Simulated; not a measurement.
# Bi2SrIO4, PBE: a self-consistent calculation at fixed positions

Program: an electronic-structure code (development build), plane waves with its own PAW datasets. The cell is a known structure type with other elements put in, then strained and with its atoms displaced. It was generated, and needn't be a real material.

## Input

Lengths are in Å, energies in eV and positions fractional. Keys for the starting density, mixing and convergence are left out.

```yaml
crystal:
  lattice:
    - [4.02934, 0.031544, -0.005274]
    - [0.031544, 4.003825, -0.123329]
    - [-0.012852, -0.300536, 9.840103]
  atoms:
    - { symbol: Bi, position: [0.547139, 0.508177, 0.755377] }
    - { symbol: Bi, position: [0.479097, 0.478532, 0.261851] }
    - { symbol: Sr, position: [0.996469, 0.933204, 0.99413] }
    - { symbol: I, position: [0.018801, 0.026053, 0.507034] }
    - { symbol: O, position: [0.458993, 0.06848, 0.841908] }
    - { symbol: O, position: [0.007891, 0.452238, 0.84912] }
    - { symbol: O, position: [0.471325, 0.96285, 0.128246] }
    - { symbol: O, position: [0.036172, 0.484619, 0.156399] }
kpoints:
  mp_grid: { grid: [5, 5, 2], shift: [0.0, 0.5, 0.5] }
magnetization:
  spin_polarized: false
scf:
  occupations: { method: fermi_dirac }
  lower_state_search: "off"
hamiltonian:
  pseudopotentials: { kind: paw }
  xc: pbe
basis:
  ecutwfc: 420
```

## Result

- Free energy: -38120.0981 eV per cell, -4765.0123 eV per atom (its zero depends on the PAW datasets)
- Energy extrapolated to zero smearing: -38120.0031 eV per cell
- Valence electrons: 81
- k-points at the start of the run: 25
- Spin: not polarised

Electrons near each atom are the smooth valence density's integral over a sphere (radii in Å: Bi 1.40, Sr 1.40, I 1.40, O 0.95). The spheres may overlap, only waves up to 11 Å⁻¹ are summed, and the values aren't ionic charges.

| Atom | Electrons |
|---|---|
| Bi 1 | 12.86 |
| Bi 2 | 12.67 |
| Sr 3 | 8.25 |
| I 4 | 15.06 |
| O 5 | 5.65 |
| O 6 | 5.66 |
| O 7 | 5.56 |
| O 8 | 5.62 |

Long-wave Fourier components of the smooth valence density, as its integral over the cell times exp(-iG·r), in electrons:

| h k l | d, Å | Re | Im |
|---|---|---|---|
| 0 0 1 | 9.826 | 6.49 | 1.64 |
| 0 0 2 | 4.913 | -7.86 | 1.36 |
| 1 0 0 | 4.029 | -0.61 | -3.39 |
| 0 1 0 | 3.998 | -2.13 | -3.30 |
| 0 1 -1 | 3.785 | -7.22 | 1.78 |
| 1 0 -1 | 3.730 | -1.63 | -0.92 |
| 1 0 1 | 3.725 | -10.0 | 0.13 |
| 0 1 1 | 3.626 | -3.82 | 4.05 |
| 0 0 3 | 3.275 | -21.9 | -0.12 |
| 0 1 -2 | 3.198 | 29.3 | 5.28 |
| 1 0 -2 | 3.118 | 30.5 | 0.11 |
| 1 0 2 | 3.112 | 29.0 | -3.02 |
| 0 1 2 | 3.012 | 34.6 | -0.65 |
| 1 1 0 | 2.860 | 10.6 | -2.93 |

This state isn't known to be the ground state.
